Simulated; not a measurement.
# Hf2Ni4Sn2, PBE +U: a self-consistent calculation at fixed positions

Program: an electronic-structure code (development build), plane waves with its own PAW datasets. The cell is strained, with displaced atoms. It was generated, and needn't be a real material.

## Input

Lengths are in Å, energies in eV and positions fractional. Keys for the starting density, mixing and convergence are left out.

```yaml
crystal:
  lattice:
    - [-3.068351, 0.129272, 3.017392]
    - [3.210132, 0.043709, 3.159174]
    - [-0.085563, 6.355075, 0.172982]
  atoms:
    - { symbol: Hf, position: [0.0013, 0.990041, 0.495466] }
    - { symbol: Hf, position: [0.495625, 0.487984, 0.975065] }
    - { symbol: Ni, position: [0.993544, 0.500262, 0.236434] }
    - { symbol: Ni, position: [0.479166, 0.003608, 0.742158] }
    - { symbol: Ni, position: [0.025531, 0.513005, 0.747086] }
    - { symbol: Ni, position: [0.471284, 0.966235, 0.243284] }
    - { symbol: Sn, position: [0.997209, 0.985254, 0.002066] }
    - { symbol: Sn, position: [0.509878, 0.503213, 0.505286] }
kpoints:
  mp_grid: { grid: [4, 4, 3], shift: [0.5, 0.5, 0.5] }
magnetization:
  spin_polarized: true
  magnetic_field: -81.03
scf:
  occupations: { method: fermi_dirac, width: 0.0341 }
hamiltonian:
  pseudopotentials: { kind: paw }
  xc: pbe
  hubbard: { projectors: atomic, sites: [{ species: Ni, l: d, u_eff: 6.43 }] }
basis:
  ecutwfc: 420
```

## Result

- Free energy: -66844.8027 eV per cell, -8355.6003 eV per atom (its zero depends on the PAW datasets)
- Energy extrapolated to zero smearing: -66844.7958 eV per cell
- Valence electrons: 152
- k-points at the start of the run: 24
- Spin: collinear, with every site's spin moment under 0.01 μB

Electrons near each atom are the smooth valence density's integral over a sphere (radii in Å: Hf 1.40, Ni 1.38, Sn 1.40). The spheres may overlap, only waves up to 11 Å⁻¹ are summed, and the values aren't ionic charges.

| Atom | Electrons |
|---|---|
| Hf 1 | 24.00 |
| Hf 2 | 24.02 |
| Ni 3 | 17.89 |
| Ni 4 | 17.99 |
| Ni 5 | 18.02 |
| Ni 6 | 17.92 |
| Sn 7 | 12.49 |
| Sn 8 | 12.50 |

Long-wave Fourier components of the smooth valence density, as the integral over the cell of the density times exp(-iG·r), in electrons:

| h k l | d, Å | Re | Im |
|---|---|---|---|
| 0 0 1 | 6.346 | 0.74 | 3.28 |
| 0 1 0 | 4.503 | -0.34 | 5.24 |
| 1 0 0 | 4.297 | 0.20 | -6.66 |
| 0 1 1 | 3.708 | -18.3 | -5.60 |
| 1 0 1 | 3.660 | -16.3 | -4.99 |
| 0 1 -1 | 3.638 | -23.3 | 1.83 |
| 1 0 -1 | 3.465 | -20.5 | 3.47 |
| 0 0 2 | 3.173 | -4.01 | 0.30 |
| 1 -1 0 | 3.136 | -3.41 | -4.33 |
| 1 1 0 | 3.082 | -2.40 | -1.03 |
| 1 -1 1 | 2.844 | -0.04 | 2.66 |
| 1 1 1 | 2.836 | -8.68 | 3.70 |
| 1 -1 -1 | 2.780 | -1.91 | -2.19 |
| 1 1 -1 | 2.713 | 6.45 | 0.34 |

This state isn't known to be the ground state.
